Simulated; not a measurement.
# V2F6K2, PBE +U: a self-consistent calculation at fixed positions

Program: an electronic-structure code (development build), plane waves with its own PAW datasets. The cell is strained, with displaced atoms. It was generated, and needn't be a real material.

## Input

Lengths are in Å, energies in eV and positions fractional. Keys for the starting density, mixing and convergence are left out.

```yaml
crystal:
  lattice:
    - [4.068428, -0.10252, -3.972285]
    - [-0.043792, 4.023737, 0.058728]
    - [3.978232, 0.014937, 3.882089]
  atoms:
    - { symbol: V, position: [0.981944, 0.502121, 0.500819] }
    - { symbol: V, position: [0.502493, 0.47082, 0.990658] }
    - { symbol: F, position: [0.249266, 0.509451, 0.224752] }
    - { symbol: F, position: [0.738532, 0.519498, 0.759942] }
    - { symbol: F, position: [0.267496, 0.497783, 0.746206] }
    - { symbol: F, position: [0.75007, 0.509462, 0.256459] }
    - { symbol: F, position: [0.002509, 0.022282, 0.480913] }
    - { symbol: F, position: [0.490712, 0.976607, 0.998548] }
    - { symbol: K, position: [0.016623, 0.998687, 0.025277] }
    - { symbol: K, position: [0.495433, 0.000207, 0.467135] }
kpoints:
  mp_grid: { grid: [3, 5, 3], shift: [0.5, 0.0, 0.0] }
magnetization:
  spin_polarized: true
scf:
  occupations: { method: fermi_dirac }
hamiltonian:
  pseudopotentials: { kind: paw }
  xc: pbe
  hubbard:
    projectors: all-electron-ortho-atomic
    sites: [{ species: V, l: d, u_eff: 1.68 }]
basis:
  ecutwfc: 420
```

## Result

- Free energy: -13757.8703 eV per cell, -1375.7870 eV per atom (its zero depends on the PAW datasets)
- Energy extrapolated to zero smearing: -13757.8703 eV per cell
- Valence electrons: 86
- k-points at the start of the run: 23
- Spin: collinear
- Total spin moment of the cell: about 0.0 μB

Electrons near each atom are the smooth valence density's integral over a sphere (radii in Å: V 1.40, F 0.96, K 1.40). The spheres may overlap, only waves up to 11 Å⁻¹ are summed, and the values aren't ionic charges. The spin moments are the program's own, from other spheres that don't overlap.

| Atom | Electrons | Spin moment, μB |
|---|---|---|
| V 1 | 12.68 | -2.06 |
| V 2 | 13.16 | 1.97 |
| F 3 | 6.78 | 0.01 |
| F 4 | 6.82 | 0.01 |
| F 5 | 6.77 | 0.01 |
| F 6 | 6.79 | -0.01 |
| F 7 | 6.78 | -0.03 |
| F 8 | 6.78 | 0.03 |
| K 9 | 7.89 | 0.00 |
| K 10 | 7.88 | 0.00 |

Long-wave Fourier components of the smooth valence density, as its integral over the cell times exp(-iG·r), in electrons:

| h k l | d, Å | Re | Im |
|---|---|---|---|
| 1 0 0 | 5.682 | -1.31 | -0.05 |
| 0 0 1 | 5.557 | 1.17 | -2.60 |
| 1 0 1 | 4.022 | -19.8 | -4.58 |
| 0 1 0 | 4.022 | -19.5 | -0.19 |
| 1 0 -1 | 3.925 | -19.5 | -0.21 |
| 1 -1 0 | 3.340 | 1.66 | -2.40 |
| 0 1 1 | 3.267 | -0.60 | -3.17 |
| 0 1 -1 | 3.249 | -0.71 | 3.23 |
| 1 1 0 | 3.228 | 0.20 | -2.13 |
| 1 -1 1 | 2.875 | 14.9 | 1.13 |
| 1 -1 -1 | 2.851 | 14.9 | -2.25 |
| 2 0 0 | 2.841 | 14.9 | 1.67 |
| 1 1 1 | 2.814 | 14.5 | 2.43 |
| 0 0 2 | 2.778 | 14.3 | 1.80 |

This state isn't known to be the ground state.
